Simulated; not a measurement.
# Si4Hf4Pd4, PBE: a self-consistent calculation at fixed positions

Program: an electronic-structure code (development build), plane waves with its own PAW datasets. The cell is a known structure type with other elements put in, then strained and with its atoms displaced. It was generated, and needn't be a real material.

## Input

Lengths are in Å, energies in eV and positions fractional. Keys for the starting density, mixing and convergence are left out.

```yaml
crystal:
  lattice:
    - [6.301034, 0.012573, 0.009239]
    - [0.007455, 3.745356, 0.011546]
    - [0.010589, 0.022318, 7.249283]
  atoms:
    - { symbol: Si, position: [0.775705, 0.206445, 0.617506] }
    - { symbol: Si, position: [0.749669, 0.737399, 0.125864] }
    - { symbol: Si, position: [0.260363, 0.295669, 0.873392] }
    - { symbol: Si, position: [0.23375, 0.806561, 0.342112] }
    - { symbol: Hf, position: [0.059506, 0.377831, 0.183367] }
    - { symbol: Hf, position: [0.487633, 0.755693, 0.70656] }
    - { symbol: Hf, position: [0.51363, 0.251354, 0.350741] }
    - { symbol: Hf, position: [0.966141, 0.714545, 0.816714] }
    - { symbol: Pd, position: [0.127475, 0.290878, 0.552411] }
    - { symbol: Pd, position: [0.330223, 0.792406, 0.043665] }
    - { symbol: Pd, position: [0.609335, 0.217051, 0.970797] }
    - { symbol: Pd, position: [0.875644, 0.801412, 0.393627] }
kpoints:
  mp_grid: { grid: [3, 5, 3], shift: [0.0, 0.5, 0.0] }
magnetization:
  spin_polarized: false
scf:
  occupations: { method: fermi_dirac }
  lower_state_search: "off"
hamiltonian:
  pseudopotentials: { kind: paw }
  xc: pbe
basis:
  ecutwfc: 420
```

## Result

- Free energy: -93322.9815 eV per cell, -7776.9151 eV per atom (its zero depends on the PAW datasets)
- Energy extrapolated to zero smearing: -93322.9265 eV per cell
- Valence electrons: 192
- k-points at the start of the run: 23
- Spin: not polarised

Electrons near each atom are the smooth valence density's integral over a sphere (radii in Å: Si 1.40, Hf 1.40, Pd 1.40). The spheres may overlap, only waves up to 11 Å⁻¹ are summed, and the values aren't ionic charges.

| Atom | Electrons |
|---|---|
| Si 1 | 4.19 |
| Si 2 | 4.48 |
| Si 3 | 4.52 |
| Si 4 | 4.65 |
| Hf 5 | 24.76 |
| Hf 6 | 24.27 |
| Hf 7 | 24.29 |
| Hf 8 | 24.32 |
| Pd 9 | 17.88 |
| Pd 10 | 18.23 |
| Pd 11 | 17.96 |
| Pd 12 | 18.14 |

Long-wave Fourier components of the smooth valence density, as the integral over the cell of the density times exp(-iG·r), in electrons:

| h k l | d, Å | Re | Im |
|---|---|---|---|
| 0 0 1 | 7.249 | 2.82 | -3.17 |
| 1 0 0 | 6.301 | 1.08 | -7.56 |
| 1 0 1 | 4.763 | -5.23 | -9.78 |
| 1 0 -1 | 4.749 | 2.47 | 2.11 |
| 0 1 0 | 3.745 | -10.5 | 5.11 |
| 0 0 2 | 3.625 | -12.0 | 11.0 |
| 0 1 1 | 3.336 | -42.8 | 15.2 |
| 0 1 -1 | 3.319 | 37.5 | 5.21 |
| 1 1 0 | 3.225 | -23.9 | 17.1 |
| 1 -1 0 | 3.214 | -15.3 | -1.33 |
| 2 0 0 | 3.151 | 55.7 | -6.48 |
| 1 0 2 | 3.146 | -33.9 | -7.97 |
| 1 0 -2 | 3.138 | 19.2 | 0.98 |
| 1 1 1 | 2.954 | 26.8 | 3.93 |

This state isn't known to be the ground state.
